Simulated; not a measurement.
# In4Au2Ca2, r2SCAN: a self-consistent calculation at fixed positions

Program: an electronic-structure code (development build), plane waves with its own PAW datasets. The cell is strained, with displaced atoms. It was generated, and needn't be a real material.

## Input

Lengths are in Å, energies in eV and positions fractional. Keys for the starting density, mixing and convergence are left out.

```yaml
crystal:
  lattice:
    - [4.43233, 0.03655, -0.021709]
    - [2.173124, -5.324771, -0.212623]
    - [0.036139, -0.285228, -7.611083]
  atoms:
    - { symbol: In, position: [0.378647, 0.268393, 0.95876] }
    - { symbol: In, position: [0.628335, 0.725889, 0.457978] }
    - { symbol: In, position: [0.614033, 0.711981, 0.052807] }
    - { symbol: In, position: [0.380325, 0.263506, 0.53903] }
    - { symbol: Au, position: [0.781596, 0.413328, 0.760704] }
    - { symbol: Au, position: [0.214279, 0.563248, 0.258065] }
    - { symbol: Ca, position: [0.097024, 0.841622, 0.733817] }
    - { symbol: Ca, position: [0.964192, 0.151627, 0.243001] }
kpoints:
  mp_grid: { grid: [5, 4, 3], shift: [0.5, 0.0, 0.0] }
magnetization:
  spin_polarized: false
scf:
  occupations: { method: gaussian, width: 0.0142 }
  lower_state_search: "off"
hamiltonian:
  pseudopotentials: { kind: paw }
  xc: r2scan
basis:
  ecutwfc: 500
```

## Result

- Free energy: -52422.0444 eV per cell, -6552.7555 eV per atom (its zero depends on the PAW datasets)
- Energy extrapolated to zero smearing: -52422.0440 eV per cell
- Valence electrons: 110
- k-points at the start of the run: 31
- Spin: not polarised

Electrons near each atom are the smooth valence density's integral over a sphere (radii in Å: In 1.40, Au 1.40, Ca 1.40). The spheres may overlap, only waves up to 11 Å⁻¹ are summed, and the values aren't ionic charges.

| Atom | Electrons |
|---|---|
| In 1 | 11.58 |
| In 2 | 11.58 |
| In 3 | 11.57 |
| In 4 | 11.59 |
| Au 5 | 18.01 |
| Au 6 | 18.06 |
| Ca 7 | 8.45 |
| Ca 8 | 8.48 |

Long-wave Fourier components of the smooth valence density, as its integral over the cell times exp(-iG·r), in electrons:

| h k l | d, Å | Re | Im |
|---|---|---|---|
| 0 0 1 | 7.595 | -0.48 | -1.09 |
| 0 1 0 | 5.331 | -26.1 | -2.26 |
| 0 1 1 | 4.527 | 10.9 | -0.61 |
| 0 1 -1 | 4.217 | -13.3 | -3.33 |
| 1 0 0 | 4.117 | -8.92 | -2.33 |
| 1 1 0 | 4.068 | -2.68 | -2.33 |
| 0 0 2 | 3.797 | -10.1 | 0.53 |
| 1 0 -1 | 3.649 | 14.5 | 2.13 |
| 1 1 1 | 3.645 | 13.0 | 0.91 |
| 1 0 1 | 3.591 | -15.4 | 0.47 |
| 1 1 -1 | 3.530 | -10.2 | -5.88 |
| 0 1 2 | 3.209 | 13.4 | -2.55 |
| 0 1 -2 | 2.989 | 8.98 | 3.48 |
| 1 1 2 | 2.831 | -29.3 | 0.17 |

This state isn't known to be the ground state.
